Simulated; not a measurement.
# Ti3I6Ni, a composed functional: a self-consistent calculation at fixed positions

Program: an electronic-structure code (development build), plane waves with its own PAW datasets. The cell is a known structure type with other elements put in, at an estimated volume. It was generated, and needn't be a real material.

## Input

Lengths are in Å, energies in eV and positions fractional. Keys for the starting density, mixing and convergence are left out.

```yaml
crystal:
  lattice:
    - [7.123653, 0.0, 0.0]
    - [-3.561826, 6.169265, 0.0]
    - [-3.561826, 2.056422, 6.857121]
  atoms:
    - { symbol: Ti, position: [0.337, 0.663, 0.011] }
    - { symbol: Ti, position: [0.663, 0.337, 0.989] }
    - { symbol: I, position: [0.583, 0.76, 0.741] }
    - { symbol: I, position: [0.24, 0.082, 0.741] }
    - { symbol: I, position: [0.918, 0.417, 0.741] }
    - { symbol: I, position: [0.417, 0.24, 0.259] }
    - { symbol: I, position: [0.76, 0.918, 0.259] }
    - { symbol: I, position: [0.082, 0.583, 0.259] }
    - { symbol: Ti, position: [0.0, 0.0, 0.0] }
    - { symbol: Ni, position: [0.5, 0.5, 0.5] }
kpoints:
  mp_grid: { grid: [3, 3, 3], shift: [0.0, 0.0, 0.5] }
magnetization:
  spin_polarized: false
scf:
  occupations: { method: fermi_dirac }
  lower_state_search: "off"
hamiltonian:
  pseudopotentials: { kind: paw }
  xc:
    exchange: { pbe: { weight: 1.0, kappa: 0.801, mu: 0.2599 } }
    correlation: lyp
basis:
  ecutwfc: 420
```

## Result

- Free energy: -58664.3909 eV per cell, -5866.4391 eV per atom (its zero depends on the PAW datasets)
- Energy extrapolated to zero smearing: -58664.1380 eV per cell
- Valence electrons: 156
- k-points at the start of the run: 6
- Spin: not polarised

Electrons near each atom are the smooth valence density's integral over a sphere (radii in Å: Ti 1.40, I 1.40, Ni 1.38). The spheres may overlap, only waves up to 11 Å⁻¹ are summed, and the values aren't ionic charges.

| Atom | Electrons |
|---|---|
| Ti 1 | 10.60 |
| Ti 2 | 10.60 |
| I 3 | 15.14 |
| I 4 | 15.14 |
| I 5 | 15.14 |
| I 6 | 15.14 |
| I 7 | 15.14 |
| I 8 | 15.14 |
| Ti 9 | 10.65 |
| Ni 10 | 17.21 |

Long-wave Fourier components of the smooth valence density, as its integral over the cell times exp(-iG·r), in electrons:

| h k l | d, Å | Re | Im |
|---|---|---|---|
| 0 0 1 | 6.857 | 9.75 | 0.00 |
| 0 1 0 | 5.909 | -15.1 | 0.00 |
| 1 -1 -1 | 5.909 | -15.1 | 0.00 |
| 1 0 0 | 5.909 | -15.1 | 0.00 |
| 0 1 1 | 5.291 | 16.8 | 0.00 |
| 1 0 -1 | 5.291 | 16.8 | 0.00 |
| 1 -1 0 | 5.291 | 16.8 | 0.00 |
| 0 1 -1 | 3.950 | 13.9 | 0.00 |
| 1 -1 -2 | 3.950 | 13.9 | 0.00 |
| 1 0 1 | 3.950 | 13.9 | 0.00 |
| 1 1 0 | 3.562 | 4.79 | 0.00 |
| 1 -2 -1 | 3.562 | 4.79 | 0.00 |
| 2 -1 -1 | 3.562 | 4.79 | 0.00 |
| 0 0 2 | 3.429 | -28.8 | 0.00 |

This state isn't known to be the ground state.
